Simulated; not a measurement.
# O6Fe4, LDA: a self-consistent calculation at fixed positions

Program: an electronic-structure code (development build), plane waves with its own PAW datasets. The cell is strained, with displaced atoms. It was generated, and needn't be a real material.

## Input

Lengths are in Å, energies in eV and positions fractional. Keys for the starting density, mixing and convergence are left out.

```yaml
crystal:
  lattice:
    - [5.123056, 0.022373, -0.035842]
    - [-2.542152, 4.392271, 0.032982]
    - [-0.045576, -2.919788, 4.606746]
  atoms:
    - { symbol: O, position: [0.245404, 0.868336, 0.744426] }
    - { symbol: O, position: [0.891404, 0.149715, 0.762406] }
    - { symbol: O, position: [0.602049, 0.542345, 0.741998] }
    - { symbol: O, position: [0.787112, 0.181939, 0.249371] }
    - { symbol: O, position: [0.109956, 0.878964, 0.27856] }
    - { symbol: O, position: [0.372703, 0.484754, 0.235892] }
    - { symbol: Fe, position: [0.366153, 0.696437, 0.039323] }
    - { symbol: Fe, position: [0.116256, 0.250754, 0.416054] }
    - { symbol: Fe, position: [0.612059, 0.265265, 0.923659] }
    - { symbol: Fe, position: [0.856571, 0.728376, 0.562236] }
kpoints:
  mp_grid: { grid: [4, 5, 4], shift: [0.0, 0.5, 0.5] }
magnetization:
  spin_polarized: true
  magnetic_field: -50.57
scf:
  occupations: { method: fermi_dirac }
hamiltonian:
  pseudopotentials: { kind: paw }
  xc: lda
basis:
  ecutwfc: 420
```

## Result

- Free energy: -21005.8795 eV per cell, -2100.5879 eV per atom (its zero depends on the PAW datasets)
- Energy extrapolated to zero smearing: -21005.8064 eV per cell
- Valence electrons: 100
- k-points at the start of the run: 40
- Spin: collinear
- Total spin moment of the cell: about -0.3 μB

Electrons near each atom are the smooth valence density's integral over a sphere (radii in Å: O 0.95, Fe 1.40). The spheres may overlap, only waves up to 11 Å⁻¹ are summed, and the values aren't ionic charges. The spin moments are the program's own, from other spheres that don't overlap.

| Atom | Electrons | Spin moment, μB |
|---|---|---|
| O 1 | 5.71 | -0.07 |
| O 2 | 5.64 | 0.05 |
| O 3 | 5.63 | 0.00 |
| O 4 | 5.68 | 0.04 |
| O 5 | 5.69 | 0.14 |
| O 6 | 5.61 | -0.07 |
| Fe 7 | 15.75 | -3.04 |
| Fe 8 | 17.10 | 2.52 |
| Fe 9 | 16.23 | -2.79 |
| Fe 10 | 16.53 | 2.83 |

Long-wave Fourier components of the smooth valence density, as its integral over the cell times exp(-iG·r), in electrons:

| h k l | d, Å | Re | Im |
|---|---|---|---|
| 0 0 1 | 4.616 | 0.43 | 1.36 |
| 1 -1 0 | 4.222 | 5.28 | 2.14 |
| 1 0 0 | 4.222 | 0.74 | -0.55 |
| 0 1 -1 | 4.188 | 0.81 | -2.18 |
| 1 0 -1 | 3.756 | -15.2 | 2.36 |
| 0 1 0 | 3.727 | -4.75 | -1.39 |
| 1 -1 1 | 3.694 | -9.82 | 1.21 |
| 1 -1 -1 | 2.744 | -38.0 | 5.02 |
| 1 0 1 | 2.720 | -41.7 | -7.44 |
| 0 1 -2 | 2.712 | -36.2 | 1.48 |
| 2 -1 0 | 2.561 | 27.2 | 1.77 |
| 1 1 -1 | 2.557 | 28.6 | 4.50 |
| 1 -2 1 | 2.537 | 30.4 | -2.34 |
| 1 0 -2 | 2.360 | -5.50 | -1.36 |

This state isn't known to be the ground state.
